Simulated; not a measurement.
# Sb2Te3, r2SCAN: a self-consistent calculation at fixed positions

Program: an electronic-structure code (development build), plane waves with its own PAW datasets. The cell is strained, with displaced atoms. It was generated, and needn't be a real material. It carries a charge of +1 e.

## Input

Lengths are in Å, energies in eV and positions fractional. Keys for the starting density, mixing and convergence are left out.

```yaml
crystal:
  lattice:
    - [2.114664, 3.643006, 0.00176]
    - [-2.08718, 3.627138, -0.004558]
    - [0.005882, -2.427228, 9.907559]
  atoms:
    - { symbol: Sb, position: [0.404416, 0.401732, 0.193818], spin: 0.2 }
    - { symbol: Sb, position: [0.618682, 0.588724, 0.802077], spin: 0.2 }
    - { symbol: Te, position: [0.767153, 0.813177, 0.372373], spin: 0.2 }
    - { symbol: Te, position: [0.226328, 0.20346, 0.63291], spin: 0.2 }
    - { symbol: Te, position: [0.002244, 0.015128, 0.99885], spin: 0.2 }
kpoints:
  mp_grid: { grid: [5, 5, 2], shift: [0.0, 0.5, 0.0] }
magnetization:
  spin_polarized: true
scf:
  occupations: { method: fermi_dirac, width: 0.038 }
hamiltonian:
  pseudopotentials: { kind: paw }
  xc: r2scan
basis:
  ecutwfc: 500
total_charge: 1.0
```

## Result

- Free energy: -33992.8979 eV per cell, -6798.5796 eV per atom (its zero depends on the PAW datasets)
- Energy extrapolated to zero smearing: -33992.8889 eV per cell
- Valence electrons: 77
- k-points at the start of the run: 26
- Spin: collinear, with every site's spin moment under 0.01 μB

Electrons near each atom are the smooth valence density's integral over a sphere (radii in Å: Sb 1.40, Te 1.40). The spheres may overlap, only waves up to 11 Å⁻¹ are summed, and the values aren't ionic charges.

| Atom | Electrons |
|---|---|
| Sb 1 | 12.85 |
| Sb 2 | 12.88 |
| Te 3 | 13.93 |
| Te 4 | 13.95 |
| Te 5 | 14.01 |

Long-wave Fourier components of the smooth valence density, as the integral over the cell of the density times exp(-iG·r), in electrons:

| h k l | d, Å | Re | Im |
|---|---|---|---|
| 0 0 1 | 9.907 | 3.87 | 0.56 |
| 0 0 2 | 4.953 | -7.34 | -0.21 |
| 1 0 0 | 3.624 | -2.16 | 1.04 |
| 1 1 -1 | 3.608 | 0.63 | -0.46 |
| 0 1 0 | 3.598 | 1.23 | -1.88 |
| 1 0 -1 | 3.543 | -0.13 | -1.40 |
| 1 1 0 | 3.530 | -2.28 | -0.82 |
| 0 1 -1 | 3.525 | -4.06 | -0.31 |
| 0 0 3 | 3.302 | 9.66 | -1.18 |
| 1 0 1 | 3.279 | 6.92 | 0.94 |
| 1 1 -2 | 3.266 | 4.59 | -0.15 |
| 0 1 1 | 3.255 | 4.13 | -2.15 |
| 1 0 -2 | 3.107 | 46.5 | -1.03 |
| 1 1 1 | 3.100 | 45.7 | -2.39 |

This state isn't known to be the ground state.
